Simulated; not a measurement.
# TbRh2Si2, PBE: a self-consistent calculation at fixed positions

Program: an electronic-structure code (development build), plane waves with its own PAW datasets. The cell is strained, with displaced atoms. It was generated, and needn't be a real material.

## Input

Lengths are in Å, energies in eV and positions fractional. Keys for the starting density, mixing and convergence are left out.

```yaml
crystal:
  lattice:
    - [-0.040131, 4.022815, 0.003216]
    - [3.98437, -0.040131, 0.017104]
    - [1.951005, 1.987372, -4.98207]
  atoms:
    - { symbol: Tb, position: [0.984782, 0.948981, 0.992501] }
    - { symbol: Rh, position: [0.753806, 0.235328, 0.55249] }
    - { symbol: Rh, position: [0.254392, 0.721585, 0.519385] }
    - { symbol: Si, position: [0.421916, 0.362732, 0.235639] }
    - { symbol: Si, position: [0.653531, 0.6258, 0.741094] }
kpoints:
  mp_grid: { grid: [5, 5, 4], shift: [0.5, 0.5, 0.0] }
magnetization:
  spin_polarized: false
scf:
  occupations: { method: fermi_dirac }
  lower_state_search: "off"
hamiltonian:
  pseudopotentials: { kind: paw }
  xc: pbe
basis:
  ecutwfc: 420
```

## Result

- Free energy: -24020.4140 eV per cell, -4804.0828 eV per atom (its zero depends on the PAW datasets)
- Energy extrapolated to zero smearing: -24020.0012 eV per cell
- Valence electrons: 61
- k-points at the start of the run: 51
- Spin: not polarised

Electrons near each atom are the smooth valence density's integral over a sphere (radii in Å: Tb 1.40, Rh 1.40, Si 1.40). The spheres may overlap, only waves up to 11 Å⁻¹ are summed, and the values aren't ionic charges.

| Atom | Electrons |
|---|---|
| Tb 1 | 16.96 |
| Rh 2 | 16.74 |
| Rh 3 | 16.67 |
| Si 4 | 3.65 |
| Si 5 | 4.51 |

Long-wave Fourier components of the smooth valence density, as its integral over the cell times exp(-iG·r), in electrons:

| h k l | d, Å | Re | Im |
|---|---|---|---|
| 0 0 1 | 4.992 | -12.1 | 7.12 |
| 1 0 0 | 3.733 | 10.8 | 1.97 |
| 1 0 1 | 3.729 | 8.48 | 2.98 |
| 0 1 0 | 3.711 | 9.31 | 4.05 |
| 0 1 1 | 3.689 | 13.6 | 4.23 |
| 1 -1 0 | 2.859 | -7.58 | 0.27 |
| 1 1 1 | 2.802 | -8.29 | 7.01 |
| 1 0 -1 | 2.566 | 12.9 | 0.67 |
| 0 1 -1 | 2.565 | 9.63 | 2.35 |
| 1 0 2 | 2.562 | 14.2 | 0.10 |
| 0 1 2 | 2.543 | 5.68 | 5.65 |
| 0 0 2 | 2.496 | 24.4 | -6.91 |
| 1 -1 1 | 2.486 | 26.1 | -8.42 |
| 1 -1 -1 | 2.476 | 27.0 | -1.53 |

This state isn't known to be the ground state.
